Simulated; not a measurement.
# Co2As4, PBE: a self-consistent calculation at fixed positions

Program: an electronic-structure code (development build), plane waves with its own PAW datasets. The cell is a known structure type with other elements put in, at an estimated volume. It was generated, and needn't be a real material.

## Input

Lengths are in Å, energies in eV and positions fractional. Keys for the starting density, mixing and convergence are left out.

```yaml
crystal:
  lattice:
    - [5.241869, 0.0, 0.0]
    - [0.0, 5.987244, 0.0]
    - [0.0, 0.0, 2.90325]
  atoms:
    - { symbol: Co, position: [0.0, 0.0, 0.0] }
    - { symbol: Co, position: [0.5, 0.5, 0.5] }
    - { symbol: As, position: [0.17067, 0.36607, 0.0] }
    - { symbol: As, position: [0.82933, 0.63393, 0.0] }
    - { symbol: As, position: [0.67067, 0.13393, 0.5] }
    - { symbol: As, position: [0.32933, 0.86607, 0.5] }
kpoints:
  mp_grid: { grid: [4, 3, 6], shift: [0.5, 0.5, 0.5] }
magnetization:
  spin_polarized: false
scf:
  occupations: { method: fermi_dirac }
  lower_state_search: "off"
hamiltonian:
  pseudopotentials: { kind: paw }
  xc: pbe
basis:
  ecutwfc: 420
```

## Result

- Free energy: -29678.4110 eV per cell, -4946.4018 eV per atom (its zero depends on the PAW datasets)
- Energy extrapolated to zero smearing: -29678.3576 eV per cell
- Valence electrons: 94
- k-points at the start of the run: 12
- Spin: not polarised

Electrons near each atom are the smooth valence density's integral over a sphere (radii in Å: Co 1.39, As 1.40). The spheres may overlap, only waves up to 11 Å⁻¹ are summed, and the values aren't ionic charges.

| Atom | Electrons |
|---|---|
| Co 1 | 17.17 |
| Co 2 | 17.17 |
| As 3 | 14.26 |
| As 4 | 14.26 |
| As 5 | 14.26 |
| As 6 | 14.26 |

Long-wave Fourier components of the smooth valence density, as its integral over the cell times exp(-iG·r), in electrons:

| h k l | d, Å | Re | Im |
|---|---|---|---|
| 1 1 0 | 3.944 | 13.6 | 0.00 |
| 1 -1 0 | 3.944 | 13.6 | 0.00 |
| 0 2 0 | 2.994 | 20.8 | 0.00 |
| 2 0 0 | 2.621 | 3.61 | 0.00 |
| 0 1 1 | 2.612 | -0.90 | 0.00 |
| 0 1 -1 | 2.612 | -0.90 | 0.00 |
| 1 2 0 | 2.600 | 31.5 | 0.00 |
| 1 -2 0 | 2.600 | -31.5 | 0.00 |
| 1 0 1 | 2.540 | 40.0 | 0.00 |
| 1 0 -1 | 2.540 | 40.0 | 0.00 |
| 2 1 0 | 2.401 | -21.3 | 0.00 |
| 2 -1 0 | 2.401 | 21.3 | 0.00 |
| 1 1 1 | 2.338 | -21.7 | 0.00 |
| 1 1 -1 | 2.338 | -21.7 | 0.00 |

This state isn't known to be the ground state.
